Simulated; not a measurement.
# CrRb2F6, LDA +U: a self-consistent calculation at fixed positions

Program: an electronic-structure code (development build), plane waves with its own PAW datasets. The cell is a slab in vacuum. It was generated, and needn't be a real material.

## Input

Lengths are in Å, energies in eV and positions fractional. Keys for the starting density, mixing and convergence are left out.

```yaml
crystal:
  lattice:
    - [5.894665, 0.0, 0.0]
    - [2.888178, 5.072131, 0.0]
    - [0.0, 0.0, 16.825848]
  atoms:
    - { symbol: Cr, position: [0.149041, 0.183504, 0.139365] }
    - { symbol: Rb, position: [0.45217, 0.49707, 0.221956] }
    - { symbol: Rb, position: [0.828183, 0.845782, 0.065577] }
    - { symbol: F, position: [0.283088, 0.326544, 0.094186] }
    - { symbol: F, position: [0.006523, 0.44566, 0.193699] }
    - { symbol: F, position: [0.948336, 0.09304, 0.207965] }
    - { symbol: F, position: [0.307202, 0.905079, 0.08725] }
    - { symbol: F, position: [0.432926, 0.057837, 0.205934] }
    - { symbol: F, position: [0.881079, 0.300589, 0.090064] }
kpoints:
  mp_grid: { grid: [4, 4, 1], shift: [0.5, 0.0, 0.0] }
magnetization:
  spin_polarized: false
scf:
  occupations: { method: gaussian, width: 0.0169 }
  lower_state_search: "off"
hamiltonian:
  pseudopotentials: { kind: paw }
  xc: lda
  hubbard:
    projectors: all-electron-ortho-atomic
    sites: [{ species: Cr, l: d, u_eff: 4.92 }]
basis:
  ecutwfc: 420
```

## Result

- Free energy: -14425.8617 eV per cell, -1602.8735 eV per atom (its zero depends on the PAW datasets)
- Energy extrapolated to zero smearing: -14425.8617 eV per cell
- Valence electrons: 74
- k-points at the start of the run: 8
- Spin: not polarised

Electrons near each atom are the smooth valence density's integral over a sphere (radii in Å: Cr 1.40, Rb 1.40, F 0.96). The spheres may overlap, only waves up to 11 Å⁻¹ are summed, and the values aren't ionic charges.

| Atom | Electrons |
|---|---|
| Cr 1 | 18.37 |
| Rb 2 | 7.46 |
| Rb 3 | 7.43 |
| F 4 | 6.89 |
| F 5 | 6.85 |
| F 6 | 6.70 |
| F 7 | 6.79 |
| F 8 | 6.73 |
| F 9 | 6.88 |

Eigenvalues of the Hubbard occupation matrices (for one spin):

- Cr 1 3d: 0.22 0.24 0.31 0.35 0.97

Long-wave Fourier components of the smooth valence density, as the integral over the cell of the density times exp(-iG·r), in electrons:

| h k l | d, Å | Re | Im |
|---|---|---|---|
| 0 0 1 | 16.826 | 42.0 | -53.9 |
| 0 0 2 | 8.413 | -12.9 | -51.6 |
| 0 0 3 | 5.609 | -29.7 | -13.6 |
| 1 0 0 | 5.122 | 11.6 | -14.4 |
| 0 1 0 | 5.072 | 7.76 | -21.8 |
| 1 1 0 | 5.071 | -9.72 | -14.3 |
| 1 0 1 | 4.900 | -2.60 | -15.4 |
| 1 0 -1 | 4.900 | 20.9 | -0.74 |
| 0 1 1 | 4.856 | -11.9 | -15.4 |
| 0 1 -1 | 4.856 | 24.7 | -6.81 |
| 1 1 1 | 4.855 | -19.3 | -2.87 |
| 1 1 -1 | 4.855 | 3.22 | -15.0 |
| 1 0 2 | 4.375 | -11.5 | -7.29 |
| 1 0 -2 | 4.375 | 14.5 | 15.8 |

This state isn't known to be the ground state. Spin polarisation was switched off, and a magnetic state may lie much lower.
